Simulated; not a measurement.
# Bi8Rh4, r2SCAN: a self-consistent calculation at fixed positions

Program: an electronic-structure code (development build), plane waves with its own PAW datasets. The cell is disordered. It was generated, and needn't be a real material.

## Input

Lengths are in Å, energies in eV and positions fractional. Keys for the starting density, mixing and convergence are left out.

```yaml
crystal:
  lattice:
    - [7.066974, -0.697771, 0.133292]
    - [0.356826, 6.337082, -0.286841]
    - [0.257357, -0.06309, 7.110073]
  atoms:
    - { symbol: Bi, position: [0.60861, 0.216543, 0.148746] }
    - { symbol: Bi, position: [0.248716, 0.779919, 0.679733] }
    - { symbol: Bi, position: [0.918265, 0.704041, 0.959833] }
    - { symbol: Bi, position: [0.863722, 0.312236, 0.710884] }
    - { symbol: Bi, position: [0.244311, 0.924056, 0.133761] }
    - { symbol: Bi, position: [0.517962, 0.549394, 0.900178] }
    - { symbol: Bi, position: [0.217239, 0.192208, 0.493238] }
    - { symbol: Bi, position: [0.61087, 0.782902, 0.252237] }
    - { symbol: Rh, position: [0.153251, 0.331286, 0.990522] }
    - { symbol: Rh, position: [0.996793, 0.622937, 0.362616] }
    - { symbol: Rh, position: [0.74245, 0.867556, 0.632791] }
    - { symbol: Rh, position: [0.558757, 0.458685, 0.505736] }
kpoints:
  mp_grid: { grid: [3, 3, 3], shift: [0.5, 0.0, 0.0] }
magnetization:
  spin_polarized: false
scf:
  occupations: { method: fermi_dirac, width: 0.0481 }
  lower_state_search: "off"
hamiltonian:
  pseudopotentials: { kind: paw }
  xc: r2scan
basis:
  ecutwfc: 500
```

## Result

- Free energy: -124942.0183 eV per cell, -10411.8349 eV per atom (its zero depends on the PAW datasets)
- Energy extrapolated to zero smearing: -124941.9808 eV per cell
- Valence electrons: 188
- k-points at the start of the run: 14
- Spin: not polarised

Electrons near each atom are the smooth valence density's integral over a sphere (radii in Å: Bi 1.40, Rh 1.40). The spheres may overlap, only waves up to 11 Å⁻¹ are summed, and the values aren't ionic charges.

| Atom | Electrons |
|---|---|
| Bi 1 | 12.86 |
| Bi 2 | 12.81 |
| Bi 3 | 12.96 |
| Bi 4 | 12.86 |
| Bi 5 | 12.94 |
| Bi 6 | 12.98 |
| Bi 7 | 12.82 |
| Bi 8 | 12.96 |
| Rh 9 | 15.98 |
| Rh 10 | 15.91 |
| Rh 11 | 15.97 |
| Rh 12 | 16.11 |

Long-wave Fourier components of the smooth valence density, as its integral over the cell times exp(-iG·r), in electrons:

| h k l | d, Å | Re | Im |
|---|---|---|---|
| 0 0 1 | 7.095 | -2.93 | 2.74 |
| 1 0 0 | 7.086 | -0.74 | 4.15 |
| 0 1 0 | 6.340 | -20.0 | 15.4 |
| 1 0 1 | 5.154 | -1.99 | -1.93 |
| 1 0 -1 | 4.885 | 9.78 | -16.9 |
| 0 1 -1 | 4.849 | -2.31 | 3.86 |
| 1 -1 0 | 4.822 | 12.3 | -12.2 |
| 1 1 0 | 4.633 | -10.4 | -5.81 |
| 0 1 1 | 4.615 | 0.89 | -10.9 |
| 1 -1 1 | 4.133 | -23.7 | 9.88 |
| 1 1 -1 | 3.882 | -9.12 | -16.8 |
| 1 1 1 | 3.877 | 2.65 | 17.1 |
| 1 -1 -1 | 3.857 | 11.2 | -3.93 |
| 0 0 2 | 3.548 | 14.3 | -14.7 |

This state isn't known to be the ground state.
